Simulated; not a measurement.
# PbSe, Hartree-Fock: a self-consistent calculation at fixed positions

Program: an electronic-structure code (development build), plane waves with its own PAW datasets. The cell matches entry 9011359 of the Crystallography Open Database, at 1.024 times its volume per atom.

## Input

Lengths are in Å, energies in eV and positions fractional. Keys for the starting density, mixing and convergence are left out.

```yaml
crystal:
  lattice:
    - [0.0, 3.076864, 3.076864]
    - [3.076864, 0.0, 3.076864]
    - [3.076864, 3.076864, 0.0]
  atoms:
    - { symbol: Pb, position: [0.0, 0.0, 0.0] }
    - { symbol: Se, position: [0.5, 0.5, 0.5] }
kpoints:
  mp_grid: { grid: [3, 3, 3], shift: [0, 0, 0] }
magnetization:
  spin_polarized: false
scf:
  occupations: { method: fermi_dirac, width: 0.0315 }
hamiltonian:
  pseudopotentials: { kind: paw }
  xc: hf
basis:
  ecutwfc: 420
```

## Result

The hybrid ran on the mesh above. Its free energy and density were then corrected to a 5×5×5 mesh, by adding the change that a PBE run showed between the two meshes.

- Free energy: -17202.3433 eV per cell, -8601.1717 eV per atom (its zero depends on the PAW datasets)
- Valence electrons: 30
- k-points at the start of the run: 4
- Spin: not polarised

Electrons near each atom are the smooth valence density's integral over a sphere (radii in Å: Pb 1.40, Se 1.40). The spheres may overlap, only waves up to 11 Å⁻¹ are summed, and the values aren't ionic charges.

| Atom | Electrons |
|---|---|
| Pb 1 | 11.76 |
| Se 2 | 15.14 |

Long-wave Fourier components of the smooth valence density, as its integral over the cell times exp(-iG·r), in electrons:

| h k l | d, Å | Re | Im |
|---|---|---|---|
| 0 1 0 | 3.553 | -3.47 | 0.00 |
| 1 0 0 | 3.553 | -3.47 | 0.00 |
| 0 0 1 | 3.553 | -3.47 | 0.00 |
| 1 1 1 | 3.553 | -3.47 | 0.00 |
| 0 1 1 | 3.077 | 18.8 | 0.00 |
| 1 0 1 | 3.077 | 18.8 | 0.00 |
| 1 1 0 | 3.077 | 18.8 | 0.00 |
| 0 1 -1 | 2.176 | 13.4 | 0.00 |
| 1 0 -1 | 2.176 | 13.4 | 0.00 |
| 1 1 2 | 2.176 | 13.4 | 0.00 |
| 1 2 1 | 2.176 | 13.4 | 0.00 |
| 1 -1 0 | 2.176 | 13.4 | 0.00 |
| 2 1 1 | 2.176 | 13.4 | 0.00 |
| 0 2 1 | 1.855 | -3.29 | 0.00 |

This state isn't known to be the ground state.
